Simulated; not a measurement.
# CaSnB2O5F, r2SCAN: a self-consistent calculation at fixed positions

Program: an electronic-structure code (development build), plane waves with its own PAW datasets. The cell is a crystal's, with a point defect. It was generated, and needn't be a real material.

## Input

Lengths are in Å, energies in eV and positions fractional. Keys for the starting density, mixing and convergence are left out.

```yaml
crystal:
  lattice:
    - [2.456246, 4.341611, -0.041453]
    - [-2.430418, 4.3267, 0.011795]
    - [-2.497778, 1.418366, 5.297523]
  atoms:
    - { symbol: Ca, position: [0.016446, 0.002357, 0.982401] }
    - { symbol: Sn, position: [0.483223, 0.071936, 0.455111] }
    - { symbol: B, position: [0.236255, 0.522356, 0.704088] }
    - { symbol: B, position: [0.766784, 0.514009, 0.284095] }
    - { symbol: O, position: [0.486882, 0.230381, 0.727926] }
    - { symbol: F, position: [0.226124, 0.805191, 0.718429] }
    - { symbol: O, position: [0.947425, 0.527165, 0.705538] }
    - { symbol: O, position: [0.505999, 0.766052, 0.283993] }
    - { symbol: O, position: [0.704627, 0.211375, 0.301981] }
    - { symbol: O, position: [0.071349, 0.472825, 0.275283] }
kpoints:
  mp_grid: { grid: [5, 5, 4], shift: [0.5, 0.0, 0.0] }
magnetization:
  spin_polarized: false
scf:
  occupations: { method: cold, width: 0.0142 }
hamiltonian:
  pseudopotentials: { kind: paw }
  xc: r2scan
total_charge: 1
basis:
  ecutwfc: 500
```

## Result

- Free energy: -11840.8741 eV per cell, -1184.0874 eV per atom (its zero depends on the PAW datasets)
- Energy extrapolated to zero smearing: -11840.8741 eV per cell
- Valence electrons: 66
- k-points at the start of the run: 51
- Spin: not polarised

Electrons near each atom are the smooth valence density's integral over a sphere (radii in Å: Ca 1.40, Sn 1.40, B 1.15, O 0.95, F 0.96). The spheres may overlap, only waves up to 11 Å⁻¹ are summed, and the values aren't ionic charges.

| Atom | Electrons |
|---|---|
| Ca 1 | 8.44 |
| Sn 2 | 13.38 |
| B 3 | 5.34 |
| B 4 | 4.83 |
| O 5 | 5.98 |
| F 6 | 6.85 |
| O 7 | 5.82 |
| O 8 | 6.01 |
| O 9 | 5.98 |
| O 10 | 5.97 |

Long-wave Fourier components of the smooth valence density, as its integral over the cell times exp(-iG·r), in electrons:

| h k l | d, Å | Re | Im |
|---|---|---|---|
| 0 0 1 | 5.275 | -11.3 | -1.29 |
| 1 1 0 | 4.187 | -4.19 | 4.67 |
| 0 1 1 | 4.117 | -2.70 | 3.33 |
| 1 0 0 | 4.097 | -3.91 | -3.45 |
| 1 0 -1 | 3.792 | 5.53 | -5.82 |
| 1 1 1 | 3.790 | 8.91 | 0.47 |
| 0 1 0 | 3.717 | 6.34 | -3.22 |
| 1 1 -1 | 2.932 | 17.3 | -7.56 |
| 0 1 2 | 2.917 | 21.6 | 1.99 |
| 1 0 1 | 2.869 | 20.9 | 4.60 |
| 0 0 2 | 2.637 | -13.8 | 5.15 |
| 1 0 -2 | 2.570 | 3.31 | 6.11 |
| 1 1 2 | 2.548 | 0.47 | -1.34 |
| 0 1 -1 | 2.518 | 2.63 | 3.09 |

This state isn't known to be the ground state.
